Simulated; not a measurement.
# In4Au4, RPBE: a self-consistent calculation at fixed positions

Program: an electronic-structure code (development build), plane waves with its own PAW datasets. The cell is a slab in vacuum. It was generated, and needn't be a real material.

## Input

Lengths are in Å, energies in eV and positions fractional. Keys for the starting density, mixing and convergence are left out.

```yaml
crystal:
  lattice:
    - [4.148976, 0.0, 0.0]
    - [2.159961, 5.567735, 0.0]
    - [0.0, 0.0, 23.46087251]
  atoms:
    - { symbol: In, position: [0.399668, 0.200757, 0.36764704] }
    - { symbol: In, position: [0.392398, 0.197003, 0.54463945] }
    - { symbol: In, position: [0.592762, 0.799567, 0.45927703] }
    - { symbol: In, position: [0.579971, 0.8078, 0.63512212] }
    - { symbol: Au, position: [0.127245, 0.729206, 0.36230537] }
    - { symbol: Au, position: [0.119279, 0.711356, 0.54352803] }
    - { symbol: Au, position: [0.845823, 0.280408, 0.46038418] }
    - { symbol: Au, position: [0.85601, 0.298664, 0.63769463] }
kpoints:
  mp_grid: { grid: [5, 3, 1], shift: [0.5, 0.0, 0.0] }
magnetization:
  spin_polarized: false
scf:
  occupations: { method: gaussian, width: 0.185 }
  lower_state_search: "off"
hamiltonian:
  pseudopotentials: { kind: paw }
  xc: rpbe
efield:
  axis: 3
  dipole_correction: true
  amplitude: -0.096
basis:
  ecutwfc: 420
```

## Result

- Free energy: -75078.4361 eV per cell, -9384.8045 eV per atom (its zero depends on the PAW datasets)
- Energy extrapolated to zero smearing: -75078.4098 eV per cell
- Valence electrons: 128
- k-points at the start of the run: 8
- Spin: not polarised

Electrons near each atom are the smooth valence density's integral over a sphere (radii in Å: In 1.40, Au 1.40). The spheres may overlap, only waves up to 11 Å⁻¹ are summed, and the values aren't ionic charges.

| Atom | Electrons |
|---|---|
| In 1 | 11.27 |
| In 2 | 11.38 |
| In 3 | 11.36 |
| In 4 | 11.29 |
| Au 5 | 17.68 |
| Au 6 | 17.77 |
| Au 7 | 17.77 |
| Au 8 | 17.69 |

Long-wave Fourier components of the smooth valence density, as its integral over the cell times exp(-iG·r), in electrons:

| h k l | d, Å | Re | Im |
|---|---|---|---|
| 0 0 1 | 23.461 | -103 | 0.92 |
| 0 0 2 | 11.730 | 44.6 | -1.27 |
| 0 0 3 | 7.820 | 8.00 | 1.01 |
| 0 0 4 | 5.865 | -25.8 | -0.57 |
| 0 1 0 | 5.568 | -0.29 | 0.33 |
| 0 1 1 | 5.417 | 6.55 | -1.84 |
| 0 1 -1 | 5.417 | -6.25 | 1.82 |
| 0 1 2 | 5.030 | -5.67 | 1.83 |
| 0 1 -2 | 5.030 | 5.85 | -3.10 |
| 0 0 5 | 4.692 | 8.94 | 0.35 |
| 0 1 3 | 4.536 | -3.00 | -0.61 |
| 0 1 -3 | 4.536 | 2.84 | 2.59 |
| 0 1 4 | 4.038 | 13.5 | -0.71 |
| 0 1 -4 | 4.038 | -14.2 | -0.72 |

This state isn't known to be the ground state.
